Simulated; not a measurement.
# CoRb2F6, r2SCAN: a self-consistent calculation at fixed positions

Program: an electronic-structure code (development build), plane waves with its own PAW datasets. The cell is a known structure type with other elements put in, at an estimated volume. It was generated, and needn't be a real material.

## Input

Lengths are in Å, energies in eV and positions fractional. Keys for the starting density, mixing and convergence are left out.

```yaml
crystal:
  lattice:
    - [2.968157, 5.140998, 0.0]
    - [-2.968157, 5.140998, 0.0]
    - [0.0, 0.0, 4.765413]
  atoms:
    - { symbol: Co, position: [0.0, 0.0, 0.5] }
    - { symbol: Rb, position: [0.6667, 0.6666, 0.20338] }
    - { symbol: Rb, position: [0.3333, 0.3334, 0.79662] }
    - { symbol: F, position: [0.15652, 0.15648, 0.2798] }
    - { symbol: F, position: [0.687, 0.15652, 0.2798] }
    - { symbol: F, position: [0.15648, 0.687, 0.2798] }
    - { symbol: F, position: [0.313, 0.84352, 0.7202] }
    - { symbol: F, position: [0.84352, 0.84348, 0.7202] }
    - { symbol: F, position: [0.84348, 0.313, 0.7202] }
kpoints:
  mp_grid: { grid: [4, 4, 4], shift: [0.0, 0.0, 0.0] }
magnetization:
  spin_polarized: false
scf:
  occupations: { method: fermi_dirac, width: 0.024 }
  lower_state_search: "off"
hamiltonian:
  pseudopotentials: { kind: paw }
  xc: r2scan
basis:
  ecutwfc: 500
```

## Result

- Free energy: -16550.3282 eV per cell, -1838.9254 eV per atom (its zero depends on the PAW datasets)
- Energy extrapolated to zero smearing: -16550.3088 eV per cell
- Valence electrons: 77
- k-points at the start of the run: 24
- Spin: not polarised

Electrons near each atom are the smooth valence density's integral over a sphere (radii in Å: Co 1.39, Rb 1.40, F 0.96). The spheres may overlap, only waves up to 11 Å⁻¹ are summed, and the values aren't ionic charges.

| Atom | Electrons |
|---|---|
| Co 1 | 17.16 |
| Rb 2 | 7.46 |
| Rb 3 | 7.46 |
| F 4 | 6.65 |
| F 5 | 6.65 |
| F 6 | 6.65 |
| F 7 | 6.65 |
| F 8 | 6.65 |
| F 9 | 6.65 |

Long-wave Fourier components of the smooth valence density, as the integral over the cell of the density times exp(-iG·r), in electrons:

| h k l | d, Å | Re | Im |
|---|---|---|---|
| 0 1 0 | 5.141 | 17.6 | 0.00 |
| 1 1 0 | 5.141 | 17.6 | 0.00 |
| 1 0 0 | 5.141 | 17.6 | 0.00 |
| 0 0 1 | 4.765 | -18.0 | 0.00 |
| 0 1 1 | 3.495 | -16.3 | 0.00 |
| 0 1 -1 | 3.495 | -15.7 | 0.00 |
| 1 0 1 | 3.495 | -16.3 | 0.00 |
| 1 0 -1 | 3.495 | -15.7 | 0.00 |
| 1 1 1 | 3.495 | -15.7 | 0.00 |
| 1 1 -1 | 3.495 | -16.3 | 0.00 |
| 1 2 0 | 2.968 | 9.86 | -0.01 |
| 1 -1 0 | 2.968 | 9.86 | -0.01 |
| 2 1 0 | 2.968 | 9.87 | 0.01 |
| 0 2 0 | 2.571 | -6.71 | 0.00 |

This state isn't known to be the ground state. Spin polarisation was switched off, and a magnetic state may lie much lower.
